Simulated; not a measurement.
# Gd2Mn2Si2, r2SCAN: a self-consistent calculation at fixed positions

Program: an electronic-structure code (development build), plane waves with its own PAW datasets. The cell is disordered. It was generated, and needn't be a real material.

## Input

Lengths are in Å, energies in eV and positions fractional. Keys for the starting density, mixing and convergence are left out.

```yaml
crystal:
  lattice:
    - [4.272054, 0.826081, 0.240704]
    - [-0.984062, 4.830161, -0.358844]
    - [0.851926, 0.364394, 5.733346]
  atoms:
    - { symbol: Gd, position: [0.504151, 0.729027, 0.245878] }
    - { symbol: Gd, position: [0.705282, 0.224277, 0.865779] }
    - { symbol: Mn, position: [0.113736, 0.766543, 0.894616] }
    - { symbol: Mn, position: [0.912848, 0.173368, 0.347] }
    - { symbol: Si, position: [0.92143, 0.658392, 0.537893] }
    - { symbol: Si, position: [0.350862, 0.290444, 0.529877] }
kpoints:
  mp_grid: { grid: [4, 4, 3], shift: [0.5, 0.5, 0.5] }
magnetization:
  spin_polarized: false
scf:
  occupations: { method: methfessel_paxton, width: 0.0255 }
hamiltonian:
  pseudopotentials: { kind: paw }
  xc: r2scan
basis:
  ecutwfc: 500
```

## Result

- Free energy: -27758.8306 eV per cell, -4626.4718 eV per atom (its zero depends on the PAW datasets)
- Energy extrapolated to zero smearing: -27758.8304 eV per cell
- Valence electrons: 74
- k-points at the start of the run: 24
- Spin: not polarised

Electrons near each atom are the smooth valence density's integral over a sphere (radii in Å: Gd 1.40, Mn 1.40, Si 1.40). The spheres may overlap, only waves up to 11 Å⁻¹ are summed, and the values aren't ionic charges.

| Atom | Electrons |
|---|---|
| Gd 1 | 16.02 |
| Gd 2 | 15.92 |
| Mn 3 | 14.24 |
| Mn 4 | 14.44 |
| Si 5 | 3.38 |
| Si 6 | 3.39 |

Long-wave Fourier components of the smooth valence density, as the integral over the cell of the density times exp(-iG·r), in electrons:

| h k l | d, Å | Re | Im |
|---|---|---|---|
| 0 0 1 | 5.674 | 7.73 | -5.39 |
| 0 1 0 | 4.939 | 5.78 | 1.13 |
| 1 0 0 | 4.260 | 3.58 | 10.9 |
| 1 0 1 | 3.813 | -0.58 | 6.29 |
| 0 1 -1 | 3.796 | -5.27 | 8.58 |
| 0 1 1 | 3.658 | 6.05 | 6.63 |
| 1 -1 0 | 3.235 | -15.1 | 9.84 |
| 1 1 0 | 3.217 | 26.4 | -2.79 |
| 1 0 -1 | 3.108 | -2.67 | -7.51 |
| 1 -1 1 | 3.063 | 13.6 | -24.5 |
| 1 1 1 | 2.975 | -14.1 | 13.0 |
| 0 0 2 | 2.837 | -10.6 | 27.9 |
| 1 1 -1 | 2.650 | 27.9 | 6.93 |
| 1 0 2 | 2.630 | 1.23 | 7.62 |

This state isn't known to be the ground state. Spin polarisation was switched off, and a magnetic state may lie much lower.
